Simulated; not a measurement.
# I2Ba2H2, r2SCAN: a self-consistent calculation at fixed positions

Program: an electronic-structure code (development build), plane waves with its own PAW datasets. The cell is strained, with displaced atoms. It was generated, and needn't be a real material.

## Input

Lengths are in Å, energies in eV and positions fractional. Keys for the starting density, mixing and convergence are left out.

```yaml
crystal:
  lattice:
    - [4.674916, -0.106674, -0.015327]
    - [-0.106674, 4.644216, -0.010631]
    - [-0.025193, -0.017475, 7.491604]
  atoms:
    - { symbol: I, position: [0.245982, 0.277887, 0.652944] }
    - { symbol: I, position: [0.778948, 0.720694, 0.340324] }
    - { symbol: Ba, position: [0.248557, 0.243744, 0.188229] }
    - { symbol: Ba, position: [0.776486, 0.720199, 0.811807] }
    - { symbol: H, position: [0.731091, 0.240518, 0.980882] }
    - { symbol: H, position: [0.264107, 0.734594, 0.968151] }
kpoints:
  mp_grid: { grid: [4, 4, 3], shift: [0.5, 0.5, 0.0] }
magnetization:
  spin_polarized: false
scf:
  occupations: { method: fermi_dirac }
  lower_state_search: "off"
hamiltonian:
  pseudopotentials: { kind: paw }
  xc: r2scan
basis:
  ecutwfc: 500
```

## Result

- Free energy: -27025.0694 eV per cell, -4504.1782 eV per atom (its zero depends on the PAW datasets)
- Energy extrapolated to zero smearing: -27025.0694 eV per cell
- Valence electrons: 56
- k-points at the start of the run: 24
- Spin: not polarised

Electrons near each atom are the smooth valence density's integral over a sphere (radii in Å: I 1.40, Ba 1.40, H 0.66). The spheres may overlap, only waves up to 11 Å⁻¹ are summed, and the values aren't ionic charges.

| Atom | Electrons |
|---|---|
| I 1 | 15.20 |
| I 2 | 15.19 |
| Ba 3 | 7.34 |
| Ba 4 | 7.37 |
| H 5 | 0.64 |
| H 6 | 0.64 |

Long-wave Fourier components of the smooth valence density, as its integral over the cell times exp(-iG·r), in electrons:

| h k l | d, Å | Re | Im |
|---|---|---|---|
| 0 0 1 | 7.491 | -9.02 | 0.01 |
| 1 0 0 | 4.671 | 3.63 | -0.30 |
| 0 1 0 | 4.641 | -5.74 | -0.12 |
| 1 0 -1 | 3.976 | -12.4 | 1.48 |
| 0 1 -1 | 3.954 | -8.70 | 1.36 |
| 1 0 1 | 3.952 | 9.88 | -0.38 |
| 0 1 1 | 3.936 | 13.0 | -0.52 |
| 0 0 2 | 3.746 | -14.2 | 0.19 |
| 1 -1 0 | 3.370 | 27.6 | -3.21 |
| 1 1 0 | 3.219 | -27.3 | 1.48 |
| 1 -1 -1 | 3.075 | -6.29 | 0.70 |
| 1 -1 1 | 3.072 | -13.9 | 0.11 |
| 1 1 -1 | 2.966 | 11.5 | -1.35 |
| 1 1 1 | 2.949 | 8.80 | -0.21 |

This state isn't known to be the ground state.
